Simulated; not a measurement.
# CdSr, PBE: a self-consistent calculation at fixed positions

Program: an electronic-structure code (development build), plane waves with its own PAW datasets. The cell is a crystal's, with a point defect. It was generated, and needn't be a real material.

## Input

Lengths are in Å, energies in eV and positions fractional. Keys for the starting density, mixing and convergence are left out.

```yaml
crystal:
  lattice:
    - [4.046334, 0.056224, 0.067109]
    - [0.056224, 4.056189, 0.021857]
    - [0.067109, 0.021857, 4.077925]
  atoms:
    - { symbol: Cd, position: [0.448625, 0.527502, 0.504616] }
    - { symbol: Sr, position: [0.101432, 0.01306, 0.874579] }
kpoints:
  mp_grid: { grid: [5, 5, 5], shift: [0.0, 0.5, 0.0] }
magnetization:
  spin_polarized: false
scf:
  occupations: { method: fermi_dirac }
  lower_state_search: "off"
hamiltonian:
  pseudopotentials: { kind: paw }
  xc: pbe
basis:
  ecutwfc: 420
```

## Result

- Free energy: -11798.5508 eV per cell, -5899.2754 eV per atom (its zero depends on the PAW datasets)
- Energy extrapolated to zero smearing: -11798.5278 eV per cell
- Valence electrons: 30
- k-points at the start of the run: 63
- Spin: not polarised

Electrons near each atom are the smooth valence density's integral over a sphere (radii in Å: Cd 1.40, Sr 1.40). The spheres may overlap, only waves up to 11 Å⁻¹ are summed, and the values aren't ionic charges.

| Atom | Electrons |
|---|---|
| Cd 1 | 18.78 |
| Sr 2 | 8.09 |

Long-wave Fourier components of the smooth valence density, as its integral over the cell times exp(-iG·r), in electrons:

| h k l | d, Å | Re | Im |
|---|---|---|---|
| 0 0 1 | 4.076 | -11.6 | 4.87 |
| 0 1 0 | 4.055 | -9.53 | 2.23 |
| 1 0 0 | 4.043 | -10.1 | -8.71 |
| 1 0 1 | 2.919 | 17.0 | 4.48 |
| 1 1 0 | 2.903 | 16.3 | -0.92 |
| 0 1 1 | 2.889 | 16.1 | 0.18 |
| 0 1 -1 | 2.860 | 15.6 | -5.15 |
| 1 0 -1 | 2.825 | 12.7 | 0.25 |
| 1 -1 0 | 2.825 | 14.9 | 3.89 |
| 1 1 1 | 2.400 | -7.66 | -1.11 |
| 1 -1 1 | 2.339 | -6.53 | -4.15 |
| 1 1 -1 | 2.331 | -10.4 | -5.26 |
| 1 -1 -1 | 2.305 | -8.52 | -8.55 |
| 0 0 2 | 2.038 | 9.41 | 1.84 |

This state isn't known to be the ground state.
